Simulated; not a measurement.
# LuB2, r2SCAN: a self-consistent calculation at fixed positions

Program: an electronic-structure code (development build), plane waves with its own PAW datasets. The cell is a known structure type with other elements put in, at an estimated volume. It was generated, and needn't be a real material.

## Input

Lengths are in Å, energies in eV and positions fractional. Keys for the starting density, mixing and convergence are left out.

```yaml
crystal:
  lattice:
    - [3.249787, 0.0, 0.0]
    - [-1.624893, 2.814402, 0.0]
    - [0.0, 0.0, 3.50977]
  atoms:
    - { symbol: Lu, position: [0.0, 0.0, 0.0] }
    - { symbol: B, position: [0.3333, 0.6667, 0.5] }
    - { symbol: B, position: [0.6666, 0.3333, 0.5] }
kpoints:
  mp_grid: { grid: [6, 6, 5], shift: [0.0, 0.0, 0.0] }
magnetization:
  spin_polarized: false
scf:
  occupations: { method: fermi_dirac, width: 0.0187 }
  lower_state_search: "off"
hamiltonian:
  pseudopotentials: { kind: paw }
  xc: r2scan
basis:
  ecutwfc: 500
```

## Result

- Free energy: -15059.0153 eV per cell, -5019.6718 eV per atom (its zero depends on the PAW datasets)
- Energy extrapolated to zero smearing: -15059.0140 eV per cell
- Valence electrons: 31
- k-points at the start of the run: 39
- Spin: not polarised

Electrons near each atom are the smooth valence density's integral over a sphere (radii in Å: Lu 1.40, B 1.15). The spheres may overlap, only waves up to 11 Å⁻¹ are summed, and the values aren't ionic charges.

| Atom | Electrons |
|---|---|
| Lu 1 | 23.31 |
| B 2 | 3.12 |
| B 3 | 3.12 |

Long-wave Fourier components of the smooth valence density, as its integral over the cell times exp(-iG·r), in electrons:

| h k l | d, Å | Re | Im |
|---|---|---|---|
| 0 0 1 | 3.510 | 15.3 | 0.00 |
| 0 1 0 | 2.814 | 15.2 | 0.00 |
| 1 -1 0 | 2.814 | 15.2 | 0.00 |
| 1 0 0 | 2.814 | 15.2 | 0.00 |
| 0 1 1 | 2.196 | 14.4 | 0.00 |
| 0 1 -1 | 2.196 | 14.4 | 0.00 |
| 1 0 1 | 2.196 | 14.4 | 0.00 |
| 1 0 -1 | 2.196 | 14.4 | 0.00 |
| 1 -1 1 | 2.196 | 14.4 | 0.00 |
| 1 -1 -1 | 2.196 | 14.4 | 0.00 |
| 0 0 2 | 1.755 | 11.2 | 0.00 |
| 1 -2 0 | 1.625 | 9.89 | 0.00 |
| 1 1 0 | 1.625 | 9.89 | 0.00 |
| 2 -1 0 | 1.625 | 9.89 | 0.00 |

This state isn't known to be the ground state.
